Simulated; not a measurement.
# P2Pb2Li, B3LYP: a self-consistent calculation at fixed positions

Program: an electronic-structure code (development build), plane waves with its own PAW datasets. The cell is a known structure type with other elements put in, at an estimated volume. It was generated, and needn't be a real material.

## Input

Lengths are in Å, energies in eV and positions fractional. Keys for the starting density, mixing and convergence are left out.

```yaml
crystal:
  lattice:
    - [0.0, 4.460108, 0.0]
    - [4.460108, 0.0, 0.0]
    - [2.230054, 2.230054, -5.479037]
  atoms:
    - { symbol: P, position: [0.388, 0.388, 0.224] }
    - { symbol: P, position: [0.612, 0.612, 0.776] }
    - { symbol: Pb, position: [0.75, 0.25, 0.5] }
    - { symbol: Pb, position: [0.25, 0.75, 0.5] }
    - { symbol: Li, position: [0.0, 0.0, 0.0] }
kpoints:
  mp_grid: { grid: [3, 3, 2], shift: [0, 0, 0] }
magnetization:
  spin_polarized: false
scf:
  occupations: { method: fermi_dirac }
hamiltonian:
  pseudopotentials: { kind: paw }
  xc: b3lyp
basis:
  ecutwfc: 420
```

## Result

The hybrid ran on the mesh above. Its free energy and density were then corrected to a 4×4×4 mesh, by adding the change that a BLYP run showed between the two meshes.

- Free energy: -25565.4400 eV per cell, -5113.0880 eV per atom (its zero depends on the PAW datasets)
- Valence electrons: 41
- k-points at the start of the run: 8
- Spin: not polarised

Electrons near each atom are the smooth valence density's integral over a sphere (radii in Å: P 1.39, Pb 1.40, Li 1.40). The spheres may overlap, only waves up to 11 Å⁻¹ are summed, and the values aren't ionic charges.

| Atom | Electrons |
|---|---|
| P 1 | 4.56 |
| P 2 | 4.56 |
| Pb 3 | 12.25 |
| Pb 4 | 12.25 |
| Li 5 | 2.27 |

Long-wave Fourier components of the smooth valence density, as its integral over the cell times exp(-iG·r), in electrons:

| h k l | d, Å | Re | Im |
|---|---|---|---|
| 0 0 1 | 5.479 | -19.0 | 0.00 |
| 0 1 0 | 4.131 | -2.50 | 0.00 |
| 0 1 1 | 4.131 | -2.50 | 0.00 |
| 1 0 0 | 4.131 | -2.50 | 0.00 |
| 1 0 1 | 4.131 | -2.50 | 0.00 |
| 1 1 1 | 3.154 | -10.0 | 0.00 |
| 1 -1 0 | 3.154 | -10.0 | 0.00 |
| 0 1 2 | 2.826 | 3.38 | 0.00 |
| 0 1 -1 | 2.826 | 3.40 | 0.00 |
| 1 0 2 | 2.826 | 3.38 | 0.00 |
| 1 0 -1 | 2.826 | 3.40 | 0.00 |
| 0 0 2 | 2.740 | 12.5 | 0.00 |
| 1 1 0 | 2.733 | 15.6 | 0.00 |
| 1 1 2 | 2.733 | 15.6 | 0.00 |

This state isn't known to be the ground state.
